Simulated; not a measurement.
# RbHgN3O6, a composed functional: a self-consistent calculation at fixed positions

Program: an electronic-structure code (development build), plane waves with its own PAW datasets. The cell is a crystal's, with a point defect. It was generated, and needn't be a real material.

## Input

Lengths are in Å, energies in eV and positions fractional. Keys for the starting density, mixing and convergence are left out.

```yaml
crystal:
  lattice:
    - [5.425096, 0.026576, 0.003852]
    - [0.026576, 5.368379, 0.002631]
    - [0.003852, 0.002631, 5.392807]
  atoms:
    - { symbol: Rb, position: [0.020282, 0.97761, 0.96731] }
    - { symbol: Hg, position: [0.513664, 0.514617, 0.499321] }
    - { symbol: "N", position: [0.983346, 0.501341, 0.506911] }
    - { symbol: "N", position: [0.530778, 0.989626, 0.490758] }
    - { symbol: O, position: [0.489002, 0.487387, 0.997864] }
    - { symbol: "N", position: [0.003766, 0.268591, 0.503615] }
    - { symbol: O, position: [0.97633, 0.775798, 0.486521] }
    - { symbol: O, position: [0.529007, 0.030695, 0.228302] }
    - { symbol: O, position: [0.50139, 0.993163, 0.721644] }
    - { symbol: O, position: [0.259219, 0.495024, 0.989105] }
    - { symbol: O, position: [0.764293, 0.482455, 0.987355] }
kpoints:
  mp_grid: { grid: [4, 4, 4], shift: [0.5, 0.5, 0.5] }
magnetization:
  spin_polarized: false
scf:
  occupations: { method: cold, width: 0.1067 }
  lower_state_search: "off"
hamiltonian:
  pseudopotentials: { kind: paw }
  xc: { exchange: rpbe, correlation: vwn5 }
basis:
  ecutwfc: 420
```

## Result

- Free energy: -21856.1480 eV per cell, -1986.9225 eV per atom (its zero depends on the PAW datasets)
- Energy extrapolated to zero smearing: -21856.1376 eV per cell
- Valence electrons: 80
- k-points at the start of the run: 32
- Spin: not polarised

Electrons near each atom are the smooth valence density's integral over a sphere (radii in Å: Rb 1.40, Hg 1.40, N 1.02, O 0.95). The spheres may overlap, only waves up to 11 Å⁻¹ are summed, and the values aren't ionic charges.

| Atom | Electrons |
|---|---|
| Rb 1 | 7.50 |
| Hg 2 | 18.57 |
| N 3 | 5.27 |
| N 4 | 5.44 |
| O 5 | 6.03 |
| N 6 | 5.08 |
| O 7 | 5.51 |
| O 8 | 5.54 |
| O 9 | 5.86 |
| O 10 | 5.92 |
| O 11 | 5.46 |

Long-wave Fourier components of the smooth valence density, as the integral over the cell of the density times exp(-iG·r), in electrons:

| h k l | d, Å | Re | Im |
|---|---|---|---|
| 1 0 0 | 5.425 | -16.4 | 3.30 |
| 0 0 1 | 5.393 | -12.5 | 1.65 |
| 0 1 0 | 5.368 | -15.3 | 1.93 |
| 1 1 0 | 3.835 | 7.74 | 1.02 |
| 1 0 1 | 3.827 | 7.97 | -2.64 |
| 1 0 -1 | 3.822 | 5.87 | -5.07 |
| 0 1 1 | 3.806 | 4.12 | -3.32 |
| 0 1 -1 | 3.803 | 5.54 | -3.19 |
| 1 -1 0 | 3.797 | 8.45 | -1.49 |
| 1 1 1 | 3.128 | 5.22 | 2.67 |
| 1 1 -1 | 3.123 | 0.62 | 1.37 |
| 1 -1 1 | 3.105 | -0.08 | -0.21 |
| 1 -1 -1 | 3.104 | 0.61 | -1.71 |
| 2 0 0 | 2.712 | 30.5 | -2.21 |

This state isn't known to be the ground state.
